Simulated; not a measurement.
# Ni2F6C2H4, a composed functional: a self-consistent calculation at fixed positions

Program: an electronic-structure code (development build), plane waves with its own PAW datasets. The cell is a known structure type with other elements put in, at an estimated volume. It was generated, and needn't be a real material.

## Input

Lengths are in Å, energies in eV and positions fractional. Keys for the starting density, mixing and convergence are left out.

```yaml
crystal:
  lattice:
    - [3.33069533, 0.0, 0.0]
    - [0.0, 6.07232754, 0.0]
    - [-1.5157556, 0.0, 7.25233536]
  atoms:
    - { symbol: Ni, position: [0.5, 0.5, 0.5] }
    - { symbol: Ni, position: [0.5, 0.0, 0.5] }
    - { symbol: F, position: [0.106, 0.75, 0.4409] }
    - { symbol: F, position: [0.894, 0.25, 0.5591] }
    - { symbol: F, position: [0.4246, 0.4397, 0.2293] }
    - { symbol: F, position: [0.5754, 0.9397, 0.7707] }
    - { symbol: F, position: [0.5754, 0.5603, 0.7707] }
    - { symbol: F, position: [0.4246, 0.0603, 0.2293] }
    - { symbol: C, position: [0.4161, 0.25, 0.1517] }
    - { symbol: C, position: [0.5839, 0.75, 0.8483] }
    - { symbol: H, position: [0.399762, 0.25, 0.002705] }
    - { symbol: H, position: [0.600238, 0.75, 0.997295] }
    - { symbol: H, position: [0.048, 0.75, 0.317] }
    - { symbol: H, position: [0.952, 0.25, 0.683] }
kpoints:
  mp_grid: { grid: [6, 3, 3], shift: [0.5, 0.5, 0.0] }
magnetization:
  spin_polarized: false
scf:
  occupations: { method: gaussian, width: 0.0636 }
  lower_state_search: "off"
hamiltonian:
  pseudopotentials: { kind: paw }
  xc: { exchange: { rpw86: 0.63, slater: 0.37 }, correlation: pbe }
basis:
  ecutwfc: 420
```

## Result

- Free energy: -17005.9953 eV per cell, -1214.7139 eV per atom (its zero depends on the PAW datasets)
- Energy extrapolated to zero smearing: -17005.9721 eV per cell
- Valence electrons: 90
- k-points at the start of the run: 18
- Spin: not polarised

Electrons near each atom are the smooth valence density's integral over a sphere (radii in Å: Ni 1.38, F 0.96, C 1.06, H 0.66). The spheres may overlap, only waves up to 11 Å⁻¹ are summed, and the values aren't ionic charges.

| Atom | Electrons |
|---|---|
| Ni 1 | 17.77 |
| Ni 2 | 17.77 |
| F 3 | 6.88 |
| F 4 | 6.88 |
| F 5 | 6.92 |
| F 6 | 6.92 |
| F 7 | 6.92 |
| F 8 | 6.92 |
| C 9 | 5.52 |
| C 10 | 5.52 |
| H 11 | 0.85 |
| H 12 | 0.85 |
| H 13 | 1.25 |
| H 14 | 1.25 |

Long-wave Fourier components of the smooth valence density, as its integral over the cell times exp(-iG·r), in electrons:

| h k l | d, Å | Re | Im |
|---|---|---|---|
| 0 0 1 | 7.252 | -37.7 | 0.00 |
| 0 1 1 | 4.656 | -8.41 | 0.00 |
| 0 1 -1 | 4.656 | 8.41 | 0.00 |
| 0 0 2 | 3.626 | 15.3 | 0.00 |
| 1 0 0 | 3.260 | -43.2 | 0.00 |
| 1 0 -1 | 3.231 | 28.4 | 0.00 |
| 0 1 2 | 3.113 | -14.9 | 0.00 |
| 0 1 -2 | 3.113 | 14.9 | 0.00 |
| 0 2 0 | 3.036 | 25.6 | 0.00 |
| 1 1 0 | 2.872 | 0.39 | 0.00 |
| 1 -1 0 | 2.872 | -0.39 | 0.00 |
| 1 1 -1 | 2.852 | -21.5 | 0.00 |
| 1 -1 -1 | 2.852 | 21.5 | 0.00 |
| 0 2 1 | 2.801 | -18.4 | 0.00 |

This state isn't known to be the ground state.
